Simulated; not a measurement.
# Al4Pb4Sr2, PBE: a self-consistent calculation at fixed positions

Program: an electronic-structure code (development build), plane waves with its own PAW datasets. The cell is a crystal's, with a point defect. It was generated, and needn't be a real material.

## Input

Lengths are in Å, energies in eV and positions fractional. Keys for the starting density, mixing and convergence are left out.

```yaml
crystal:
  lattice:
    - [-2.10786, 2.139887, 5.537635]
    - [4.409809, 0.082535, 0.044462]
    - [0.16507, 8.879234, -0.061626]
  atoms:
    - { symbol: Al, position: [0.785899, 0.473002, 0.280744] }
    - { symbol: Pb, position: [0.782361, 0.41786, 0.810313] }
    - { symbol: Pb, position: [0.238728, 0.541377, 0.204357] }
    - { symbol: Pb, position: [0.196557, 0.597675, 0.673155] }
    - { symbol: Sr, position: [0.014351, 0.99246, 0.018427] }
    - { symbol: Sr, position: [0.030931, 0.957033, 0.492146] }
    - { symbol: Al, position: [0.498238, 0.320129, 0.612957] }
    - { symbol: Pb, position: [0.531232, 0.242926, 0.12487] }
    - { symbol: Al, position: [0.481477, 0.787125, 0.881798] }
    - { symbol: Al, position: [0.491728, 0.738963, 0.364751] }
kpoints:
  mp_grid: { grid: [3, 4, 2], shift: [0.5, 0.5, 0.5] }
magnetization:
  spin_polarized: false
scf:
  occupations: { method: fermi_dirac }
  lower_state_search: "off"
hamiltonian:
  pseudopotentials: { kind: paw }
  xc: pbe
basis:
  ecutwfc: 420
```

## Result

- Free energy: -56855.6073 eV per cell, -5685.5607 eV per atom (its zero depends on the PAW datasets)
- Energy extrapolated to zero smearing: -56855.5296 eV per cell
- Valence electrons: 88
- k-points at the start of the run: 12
- Spin: not polarised

Electrons near each atom are the smooth valence density's integral over a sphere (radii in Å: Al 1.40, Pb 1.40, Sr 1.40). The spheres may overlap, only waves up to 11 Å⁻¹ are summed, and the values aren't ionic charges.

| Atom | Electrons |
|---|---|
| Al 1 | 2.42 |
| Pb 2 | 12.62 |
| Pb 3 | 12.58 |
| Pb 4 | 12.66 |
| Sr 5 | 8.19 |
| Sr 6 | 8.22 |
| Al 7 | 2.10 |
| Pb 8 | 12.55 |
| Al 9 | 2.09 |
| Al 10 | 2.37 |

Long-wave Fourier components of the smooth valence density, as its integral over the cell times exp(-iG·r), in electrons:

| h k l | d, Å | Re | Im |
|---|---|---|---|
| 0 0 1 | 8.286 | 9.16 | -0.62 |
| 1 0 1 | 5.658 | -15.7 | 17.7 |
| 1 0 0 | 5.574 | 5.54 | -9.36 |
| 0 0 2 | 4.143 | -9.60 | -15.5 |
| 0 1 0 | 4.127 | -14.8 | -3.24 |
| 1 0 2 | 4.102 | -9.87 | 9.38 |
| 1 -1 0 | 4.070 | -8.33 | -5.45 |
| 1 0 -1 | 4.008 | 1.02 | -1.98 |
| 0 1 1 | 3.952 | -4.79 | -16.7 |
| 1 -1 1 | 3.816 | 2.08 | -14.6 |
| 1 -1 -1 | 3.510 | -4.24 | 2.09 |
| 0 1 -1 | 3.481 | 3.07 | -4.31 |
| 0 1 2 | 3.187 | 23.1 | 3.91 |
| 1 -1 2 | 3.070 | 21.0 | -3.16 |

This state isn't known to be the ground state.
